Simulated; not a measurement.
# O4Ta4N4, PBE: a self-consistent calculation at fixed positions

Program: an electronic-structure code (development build), plane waves with its own PAW datasets. The cell is strained, with displaced atoms. It was generated, and needn't be a real material.

## Input

Lengths are in Å, energies in eV and positions fractional. Keys for the starting density, mixing and convergence are left out.

```yaml
crystal:
  lattice:
    - [5.094817, 0.071054, 0.203745]
    - [0.071908, 5.298044, -0.049919]
    - [-0.69446, -0.063254, 5.205924]
  atoms:
    - { symbol: O, position: [0.060082, 0.325835, 0.325997] }
    - { symbol: O, position: [0.93617, 0.838197, 0.145456] }
    - { symbol: O, position: [0.942429, 0.655821, 0.674792] }
    - { symbol: O, position: [0.085934, 0.178429, 0.850401] }
    - { symbol: Ta, position: [0.312139, 0.081142, 0.218182] }
    - { symbol: Ta, position: [0.691791, 0.5391, 0.282599] }
    - { symbol: Ta, position: [0.684406, 0.963173, 0.793074] }
    - { symbol: Ta, position: [0.31419, 0.446997, 0.707667] }
    - { symbol: "N", position: [0.454262, 0.731959, 0.4457] }
    - { symbol: "N", position: [0.551805, 0.221049, 0.023582] }
    - { symbol: "N", position: [0.572861, 0.254789, 0.510639] }
    - { symbol: "N", position: [0.43332, 0.751868, 0.950881] }
kpoints:
  mp_grid: { grid: [4, 4, 4], shift: [0.0, 0.5, 0.0] }
magnetization:
  spin_polarized: false
scf:
  occupations: { method: fermi_dirac }
  lower_state_search: "off"
hamiltonian:
  pseudopotentials: { kind: paw }
  xc: pbe
total_charge: -1
basis:
  ecutwfc: 420
```

## Result

- Free energy: -43530.1930 eV per cell, -3627.5161 eV per atom (its zero depends on the PAW datasets)
- Energy extrapolated to zero smearing: -43530.1149 eV per cell
- Valence electrons: 97
- k-points at the start of the run: 32
- Spin: not polarised

Electrons near each atom are the smooth valence density's integral over a sphere (radii in Å: O 0.95, Ta 1.40, N 1.02). The spheres may overlap, only waves up to 11 Å⁻¹ are summed, and the values aren't ionic charges.

| Atom | Electrons |
|---|---|
| O 1 | 5.78 |
| O 2 | 5.64 |
| O 3 | 5.66 |
| O 4 | 5.70 |
| Ta 5 | 11.85 |
| Ta 6 | 11.68 |
| Ta 7 | 11.54 |
| Ta 8 | 11.50 |
| N 9 | 5.15 |
| N 10 | 5.31 |
| N 11 | 5.17 |
| N 12 | 5.04 |

Long-wave Fourier components of the smooth valence density, as its integral over the cell times exp(-iG·r), in electrons:

| h k l | d, Å | Re | Im |
|---|---|---|---|
| 0 1 0 | 5.296 | -0.76 | -3.86 |
| 0 0 1 | 5.229 | 1.60 | -0.71 |
| 1 0 0 | 5.076 | -11.5 | -0.39 |
| 1 0 -1 | 3.822 | 0.30 | -0.42 |
| 0 1 -1 | 3.760 | 15.7 | 0.04 |
| 1 1 0 | 3.711 | -11.4 | 1.21 |
| 0 1 1 | 3.683 | 11.5 | 0.49 |
| 1 -1 0 | 3.619 | 9.88 | -0.35 |
| 1 0 1 | 3.485 | 1.70 | -0.35 |
| 1 1 -1 | 3.151 | 19.8 | 1.08 |
| 1 -1 -1 | 3.050 | 20.6 | 1.92 |
| 1 1 1 | 2.916 | -18.3 | 0.50 |
| 1 -1 1 | 2.907 | -15.7 | -1.82 |
| 0 2 0 | 2.648 | -3.66 | -3.09 |

This state isn't known to be the ground state.
